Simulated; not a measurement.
# ThSb, a composed functional: a self-consistent calculation at fixed positions

Program: an electronic-structure code (development build), plane waves with its own PAW datasets. The cell is a known structure type with other elements put in, then strained and with its atoms displaced. It was generated, and needn't be a real material.

## Input

Lengths are in Å, energies in eV and positions fractional. Keys for the starting density, mixing and convergence are left out.

```yaml
crystal:
  lattice:
    - [-0.020232, 3.19395, 3.206346]
    - [3.176597, -0.001818, 3.187932]
    - [3.167853, 3.166793, 0.006926]
  atoms:
    - { symbol: Th, position: [0.526122, 0.476392, 0.508475] }
    - { symbol: Sb, position: [0.000645, 0.024747, 0.986315] }
kpoints:
  mp_grid: { grid: [5, 5, 5], shift: [0.5, 0.0, 0.5] }
magnetization:
  spin_polarized: false
scf:
  occupations: { method: cold, width: 0.0431 }
  lower_state_search: "off"
hamiltonian:
  pseudopotentials: { kind: paw }
  xc: { exchange: { slater: 0.63, rpw86: 0.37 }, correlation: pbe }
basis:
  ecutwfc: 420
```

## Result

- Free energy: -19349.4959 eV per cell, -9674.7480 eV per atom (its zero depends on the PAW datasets)
- Energy extrapolated to zero smearing: -19349.4952 eV per cell
- Valence electrons: 27
- k-points at the start of the run: 63
- Spin: not polarised

Electrons near each atom are the smooth valence density's integral over a sphere (radii in Å: Th 1.40, Sb 1.40). The spheres may overlap, only waves up to 11 Å⁻¹ are summed, and the values aren't ionic charges.

| Atom | Electrons |
|---|---|
| Th 1 | 8.48 |
| Sb 2 | 13.34 |

Long-wave Fourier components of the smooth valence density, as its integral over the cell times exp(-iG·r), in electrons:

| h k l | d, Å | Re | Im |
|---|---|---|---|
| 1 0 0 | 3.704 | 5.09 | 0.85 |
| 0 1 0 | 3.676 | 4.95 | -2.42 |
| 1 1 1 | 3.673 | 5.02 | -0.40 |
| 0 0 1 | 3.662 | 5.00 | 1.18 |
| 1 1 0 | 3.194 | 13.4 | -1.55 |
| 0 1 1 | 3.182 | 13.4 | -0.24 |
| 1 0 1 | 3.181 | 13.4 | -0.15 |
| 2 1 1 | 2.263 | 8.43 | -0.93 |
| 1 -1 0 | 2.260 | 8.33 | 0.47 |
| 1 0 -1 | 2.258 | 8.46 | -0.80 |
| 1 2 1 | 2.250 | 8.27 | -1.39 |
| 0 1 -1 | 2.245 | 8.18 | -1.25 |
| 1 1 2 | 2.240 | 8.34 | -0.12 |
| 2 1 0 | 1.932 | 4.58 | -0.70 |

This state isn't known to be the ground state.
